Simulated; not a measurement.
# Mg2Sb2Sr, PBE0: a self-consistent calculation at fixed positions

Program: an electronic-structure code (development build), plane waves with its own PAW datasets. The cell is strained, with displaced atoms. It was generated, and needn't be a real material.

## Input

Lengths are in Å, energies in eV and positions fractional. Keys for the starting density, mixing and convergence are left out.

```yaml
crystal:
  lattice:
    - [4.814145, -0.09748, -0.021607]
    - [-2.491493, 4.211178, -0.050906]
    - [-0.035996, -0.11871, 8.10814]
  atoms:
    - { symbol: Mg, position: [0.341954, 0.675914, 0.629423] }
    - { symbol: Mg, position: [0.708142, 0.321716, 0.36753] }
    - { symbol: Sb, position: [0.32293, 0.651271, 0.258025] }
    - { symbol: Sb, position: [0.647811, 0.28764, 0.72352] }
    - { symbol: Sr, position: [0.021189, 0.013687, 0.002172] }
kpoints:
  mp_grid: { grid: [3, 3, 1], shift: [0, 0, 0] }
magnetization:
  spin_polarized: false
scf:
  occupations: { method: fermi_dirac }
hamiltonian:
  pseudopotentials: { kind: paw }
  xc: pbe0
basis:
  ecutwfc: 420
```

## Result

The hybrid ran on the mesh above. Its free energy and density were then corrected to a 5×4×3 mesh, by adding the change that a PBE run showed between the two meshes.

- Free energy: -20375.0103 eV per cell, -4075.0021 eV per atom (its zero depends on the PAW datasets)
- Valence electrons: 60
- k-points at the start of the run: 5
- Spin: not polarised

Electrons near each atom are the smooth valence density's integral over a sphere (radii in Å: Mg 1.40, Sb 1.40, Sr 1.40). The spheres may overlap, only waves up to 11 Å⁻¹ are summed, and the values aren't ionic charges.

| Atom | Electrons |
|---|---|
| Mg 1 | 8.86 |
| Mg 2 | 8.86 |
| Sb 3 | 13.25 |
| Sb 4 | 13.25 |
| Sr 5 | 7.93 |

Long-wave Fourier components of the smooth valence density, as its integral over the cell times exp(-iG·r), in electrons:

| h k l | d, Å | Re | Im |
|---|---|---|---|
| 0 0 1 | 8.105 | -7.03 | -0.41 |
| 1 -1 0 | 4.240 | -16.5 | 2.65 |
| 0 1 0 | 4.159 | -10.0 | -2.40 |
| 1 0 0 | 4.093 | -11.9 | -0.90 |
| 0 0 2 | 4.053 | -16.6 | -2.71 |
| 1 -1 1 | 3.767 | 22.5 | -0.82 |
| 1 -1 -1 | 3.747 | 4.93 | -0.31 |
| 0 1 -1 | 3.745 | 2.45 | -2.89 |
| 1 0 -1 | 3.688 | 18.6 | 0.98 |
| 0 1 1 | 3.656 | 19.2 | 4.24 |
| 1 0 1 | 3.620 | 3.61 | -5.38 |
| 0 1 -2 | 2.946 | 2.94 | 0.69 |
| 1 -1 2 | 2.939 | 22.2 | -1.90 |
| 1 -1 -2 | 2.920 | 6.88 | -0.95 |

This state isn't known to be the ground state.
